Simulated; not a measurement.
# Ag4In2La2, r2SCAN: a self-consistent calculation at fixed positions

Program: an electronic-structure code (development build), plane waves with its own PAW datasets. The cell is disordered. It was generated, and needn't be a real material.

## Input

Lengths are in Å, energies in eV and positions fractional. Keys for the starting density, mixing and convergence are left out.

```yaml
crystal:
  lattice:
    - [6.534492, 0.657009, -0.220279]
    - [-0.98499, 5.651, -1.495233]
    - [0.664609, -0.14799, 4.973399]
  atoms:
    - { symbol: Ag, position: [0.453621, 0.515746, 0.763387] }
    - { symbol: Ag, position: [0.87731, 0.076555, 0.068911] }
    - { symbol: Ag, position: [0.547145, 0.347967, 0.176606] }
    - { symbol: Ag, position: [0.212782, 0.108416, 0.353709] }
    - { symbol: In, position: [0.175218, 0.69701, 0.506985] }
    - { symbol: In, position: [0.256605, 0.123279, 0.853087] }
    - { symbol: La, position: [0.607688, 0.878636, 0.467093] }
    - { symbol: La, position: [0.955282, 0.5564, 0.982159] }
kpoints:
  mp_grid: { grid: [3, 3, 4], shift: [0.5, 0.0, 0.0] }
magnetization:
  spin_polarized: false
scf:
  occupations: { method: methfessel_paxton, width: 0.0661 }
  lower_state_search: "off"
hamiltonian:
  pseudopotentials: { kind: paw }
  xc: r2scan
basis:
  ecutwfc: 500
```

## Result

- Free energy: -54167.6497 eV per cell, -6770.9562 eV per atom (its zero depends on the PAW datasets)
- Energy extrapolated to zero smearing: -54167.6500 eV per cell
- Valence electrons: 124
- k-points at the start of the run: 19
- Spin: not polarised

Electrons near each atom are the smooth valence density's integral over a sphere (radii in Å: Ag 1.40, In 1.40, La 1.40). The spheres may overlap, only waves up to 11 Å⁻¹ are summed, and the values aren't ionic charges.

| Atom | Electrons |
|---|---|
| Ag 1 | 18.18 |
| Ag 2 | 18.26 |
| Ag 3 | 18.26 |
| Ag 4 | 18.33 |
| In 5 | 11.75 |
| In 6 | 11.93 |
| La 7 | 8.27 |
| La 8 | 8.29 |

Long-wave Fourier components of the smooth valence density, as the integral over the cell of the density times exp(-iG·r), in electrons:

| h k l | d, Å | Re | Im |
|---|---|---|---|
| 1 0 0 | 6.537 | -10.5 | -18.5 |
| 0 1 0 | 5.651 | 4.00 | -19.4 |
| 0 0 1 | 4.773 | 9.34 | -9.89 |
| 1 -1 0 | 4.350 | 27.0 | -9.65 |
| 0 1 -1 | 4.333 | 14.7 | -2.76 |
| 1 1 0 | 4.204 | 22.4 | 3.06 |
| 1 0 1 | 4.013 | 15.1 | 13.3 |
| 1 -1 1 | 3.791 | -3.01 | 3.25 |
| 1 0 -1 | 3.714 | -3.91 | 27.1 |
| 1 1 -1 | 3.456 | 11.1 | 7.73 |
| 2 0 0 | 3.269 | 2.70 | -0.67 |
| 0 1 1 | 3.208 | -16.8 | -33.6 |
| 1 1 1 | 2.921 | 11.7 | 4.70 |
| 2 -1 0 | 2.873 | -33.9 | -0.28 |

This state isn't known to be the ground state.
